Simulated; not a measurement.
# LuFe2O4, r2SCAN: a self-consistent calculation at fixed positions

Program: an electronic-structure code (development build), plane waves with its own PAW datasets. The cell is a slab in vacuum. It was generated, and needn't be a real material.

## Input

Lengths are in Å, energies in eV and positions fractional. Keys for the starting density, mixing and convergence are left out.

```yaml
crystal:
  lattice:
    - [3.585083, 0.0, 0.0]
    - [-1.716492, 8.671983, 0.0]
    - [0.0, 0.0, 19.12279746]
  atoms:
    - { symbol: Lu, position: [0.178847, 0.974113, 0.50942614] }
    - { symbol: Fe, position: [0.642107, 0.616396, 0.53550164] }
    - { symbol: Fe, position: [0.949844, 0.318614, 0.45533469] }
    - { symbol: O, position: [0.436031, 0.37392, 0.52275346] }
    - { symbol: O, position: [0.021639, 0.607923, 0.47825399] }
    - { symbol: O, position: [0.642891, 0.830923, 0.55550437] }
    - { symbol: O, position: [0.79898, 0.12137, 0.44449564] }
kpoints:
  mp_grid: { grid: [5, 2, 1], shift: [0.0, 0.0, 0.0] }
magnetization:
  spin_polarized: false
scf:
  occupations: { method: fermi_dirac }
  lower_state_search: "off"
hamiltonian:
  pseudopotentials: { kind: paw }
  xc: r2scan
efield:
  axis: 3
  dipole_correction: true
basis:
  ecutwfc: 500
```

## Result

- Free energy: -25982.7231 eV per cell, -3711.8176 eV per atom (its zero depends on the PAW datasets)
- Energy extrapolated to zero smearing: -25982.5623 eV per cell
- Valence electrons: 81
- k-points at the start of the run: 6
- Spin: not polarised

Electrons near each atom are the smooth valence density's integral over a sphere (radii in Å: Lu 1.40, Fe 1.40, O 0.95). The spheres may overlap, only waves up to 11 Å⁻¹ are summed, and the values aren't ionic charges.

| Atom | Electrons |
|---|---|
| Lu 1 | 22.56 |
| Fe 2 | 15.82 |
| Fe 3 | 15.60 |
| O 4 | 5.45 |
| O 5 | 5.54 |
| O 6 | 5.63 |
| O 7 | 5.67 |

Long-wave Fourier components of the smooth valence density, as its integral over the cell times exp(-iG·r), in electrons:

| h k l | d, Å | Re | Im |
|---|---|---|---|
| 0 0 1 | 19.123 | -78.3 | 0.60 |
| 0 0 2 | 9.561 | 70.6 | -1.31 |
| 0 1 0 | 8.672 | 3.73 | 0.72 |
| 0 1 1 | 7.898 | -12.1 | -0.78 |
| 0 1 -1 | 7.898 | 4.45 | -1.06 |
| 0 1 2 | 6.423 | 19.4 | 1.17 |
| 0 1 -2 | 6.423 | -11.3 | 1.80 |
| 0 0 3 | 6.374 | -59.2 | 2.23 |
| 0 1 3 | 5.136 | -24.8 | -1.75 |
| 0 1 -3 | 5.136 | 15.8 | -2.86 |
| 0 0 4 | 4.781 | 45.9 | -3.35 |
| 0 2 0 | 4.336 | 10.2 | 2.75 |
| 0 2 1 | 4.229 | -10.4 | -0.20 |
| 0 2 -1 | 4.229 | -10.7 | -5.16 |

This state isn't known to be the ground state.
